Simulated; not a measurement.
# Ni2Ga4Nd2, PBE: a self-consistent calculation at fixed positions

Program: an electronic-structure code (development build), plane waves with its own PAW datasets. The cell matches entry 1523732 of the Crystallography Open Database, at 1.002 times its volume per atom.

## Input

Lengths are in Å, energies in eV and positions fractional. Keys for the starting density, mixing and convergence are left out.

```yaml
crystal:
  lattice:
    - [2.0974746, 8.78817842, 0.0]
    - [2.0974746, -8.78817842, 0.0]
    - [0.0, 0.0, -4.1359077]
  atoms:
    - { symbol: Ni, position: [0.416, 0.584, 0.5], spin: 2.0 }
    - { symbol: Ni, position: [0.584, 0.416, 0.5], spin: -2.0 }
    - { symbol: Ga, position: [0.0, 0.0, 0.5], spin: 0.0 }
    - { symbol: Nd, position: [0.136, 0.864, 0.0], spin: 3.0 }
    - { symbol: Nd, position: [0.864, 0.136, 0.0], spin: -3.0 }
    - { symbol: Ga, position: [0.288, 0.712, 0.5], spin: 0.0 }
    - { symbol: Ga, position: [0.712, 0.288, 0.5], spin: 0.0 }
    - { symbol: Ga, position: [0.5, 0.5, 0.0], spin: 0.0 }
kpoints:
  mp_grid: { grid: [5, 5, 4], shift: [0.0, 0.0, 0.5] }
magnetization:
  spin_polarized: true
scf:
  occupations: { method: fermi_dirac }
hamiltonian:
  pseudopotentials: { kind: paw }
  xc: pbe
basis:
  ecutwfc: 420
```

## Result

- Free energy: -41477.8619 eV per cell, -5184.7327 eV per atom (its zero depends on the PAW datasets)
- Energy extrapolated to zero smearing: -41477.6922 eV per cell
- Valence electrons: 116
- k-points at the start of the run: 50 (the crystal's symmetry wasn't imposed)
- Spin: collinear
- Total spin moment of the cell: about 0.0 μB

Electrons near each atom are the smooth valence density's integral over a sphere (radii in Å: Ni 1.38, Ga 1.40, Nd 1.40). The spheres may overlap, only waves up to 11 Å⁻¹ are summed, and the values aren't ionic charges. The spin moments are the program's own, from other spheres that don't overlap.

| Atom | Electrons | Spin moment, μB |
|---|---|---|
| Ni 1 | 17.82 | 0.05 |
| Ni 2 | 17.82 | -0.04 |
| Ga 3 | 12.23 | 0.00 |
| Nd 4 | 11.58 | 3.19 |
| Nd 5 | 11.58 | -3.20 |
| Ga 6 | 12.32 | 0.00 |
| Ga 7 | 12.32 | 0.00 |
| Ga 8 | 12.25 | 0.00 |

Long-wave Fourier components of the smooth valence density, as its integral over the cell times exp(-iG·r), in electrons:

| h k l | d, Å | Re | Im |
|---|---|---|---|
| 1 -1 0 | 8.788 | 16.4 | 0.00 |
| 2 -2 0 | 4.394 | -0.53 | 0.00 |
| 0 0 1 | 4.136 | -33.9 | 0.00 |
| 0 1 0 | 4.080 | -19.8 | 0.00 |
| 1 0 0 | 4.080 | -19.8 | 0.00 |
| 1 -1 1 | 3.742 | 1.03 | 0.00 |
| 1 -1 -1 | 3.742 | 1.03 | 0.00 |
| 1 -2 0 | 3.411 | 0.50 | 0.00 |
| 2 -1 0 | 3.411 | 0.50 | 0.00 |
| 2 -2 1 | 3.012 | -9.07 | 0.00 |
| 2 -2 -1 | 3.012 | -9.07 | 0.00 |
| 3 -3 0 | 2.929 | -6.49 | 0.00 |
| 0 1 1 | 2.905 | 17.7 | 0.00 |
| 0 1 -1 | 2.905 | 17.7 | 0.00 |

This state isn't known to be the ground state. An open f shell has many self-consistent states, and a run often ends in a higher one.
